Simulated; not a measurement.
# O2NBCH6, r2SCAN: a self-consistent calculation at fixed positions

Program: an electronic-structure code (development build), plane waves with its own PAW datasets. The system is an isolated atom, molecule or cluster in a periodic box.

## Input

Lengths are in Å, energies in eV and positions fractional. Keys for the starting density, mixing and convergence are left out.

```yaml
crystal:
  lattice:
    - [15.87211, 0.0, 0.0]
    - [0.0, 14.016285, 0.0]
    - [0.0, 0.0, 14.188057]
  atoms:
    - { symbol: O, position: [0.586941824, 0.533430394, 0.531544831] }
    - { symbol: "N", position: [0.619154971, 0.531875456, 0.443447955] }
    - { symbol: O, position: [0.544891, 0.453818049, 0.549359085] }
    - { symbol: B, position: [0.462605763, 0.459711842, 0.540102407] }
    - { symbol: C, position: [0.412603957, 0.447264841, 0.441389382] }
    - { symbol: H, position: [0.645950123, 0.599072201, 0.438268854] }
    - { symbol: H, position: [0.565601498, 0.545652789, 0.39607386] }
    - { symbol: H, position: [0.421085004, 0.47781587, 0.60392614] }
    - { symbol: H, position: [0.409315994, 0.518244268, 0.405473026] }
    - { symbol: H, position: [0.446031848, 0.400927799, 0.401045225] }
    - { symbol: H, position: [0.354049877, 0.424315526, 0.45140036] }
kpoints:
  mp_grid: { grid: [1, 1, 1], shift: [0.0, 0.0, 0.0] }
magnetization:
  spin_polarized: false
scf:
  occupations: { method: gaussian, width: 0.0266 }
  lower_state_search: "off"
hamiltonian:
  pseudopotentials: { kind: paw }
  xc: r2scan
basis:
  ecutwfc: 500
```

## Result

- Free energy: -2020.2035 eV per cell, -183.6549 eV per atom (its zero depends on the PAW datasets)
- Energy extrapolated to zero smearing: -2020.2035 eV per cell
- Valence electrons: 30
- k-points at the start of the run: 1
- Spin: not polarised

Electrons near each atom are the smooth valence density's integral over a sphere (radii in Å: O 0.95, N 1.02, B 1.15, C 1.06, H 0.66). The spheres may overlap, only waves up to 11 Å⁻¹ are summed, and the values aren't ionic charges.

| Atom | Electrons |
|---|---|
| O 1 | 6.12 |
| N 2 | 5.54 |
| O 3 | 6.17 |
| B 4 | 4.24 |
| C 5 | 4.74 |
| H 6 | 0.94 |
| H 7 | 0.85 |
| H 8 | 0.85 |
| H 9 | 0.82 |
| H 10 | 0.97 |
| H 11 | 1.00 |

Long-wave Fourier components of the smooth valence density, as its integral over the cell times exp(-iG·r), in electrons:

| h k l | d, Å | Re | Im |
|---|---|---|---|
| 1 0 0 | 15.872 | -25.2 | 4.48 |
| 0 0 1 | 14.188 | -27.4 | -1.09 |
| 0 1 0 | 14.016 | -28.1 | -1.81 |
| 1 0 1 | 10.578 | 22.6 | -4.05 |
| 1 0 -1 | 10.578 | 23.5 | -4.71 |
| 1 1 0 | 10.506 | 21.1 | -2.44 |
| 1 -1 0 | 10.506 | 26.3 | -6.27 |
| 0 1 1 | 9.971 | 26.0 | 2.47 |
| 0 1 -1 | 9.971 | 25.4 | 0.73 |
| 1 1 1 | 8.443 | -19.2 | 3.13 |
| 1 1 -1 | 8.443 | -19.4 | 1.97 |
| 1 -1 1 | 8.443 | -23.4 | 5.02 |
| 1 -1 -1 | 8.443 | -24.7 | 6.90 |
| 2 0 0 | 7.936 | 13.5 | -6.80 |

This state isn't known to be the ground state.
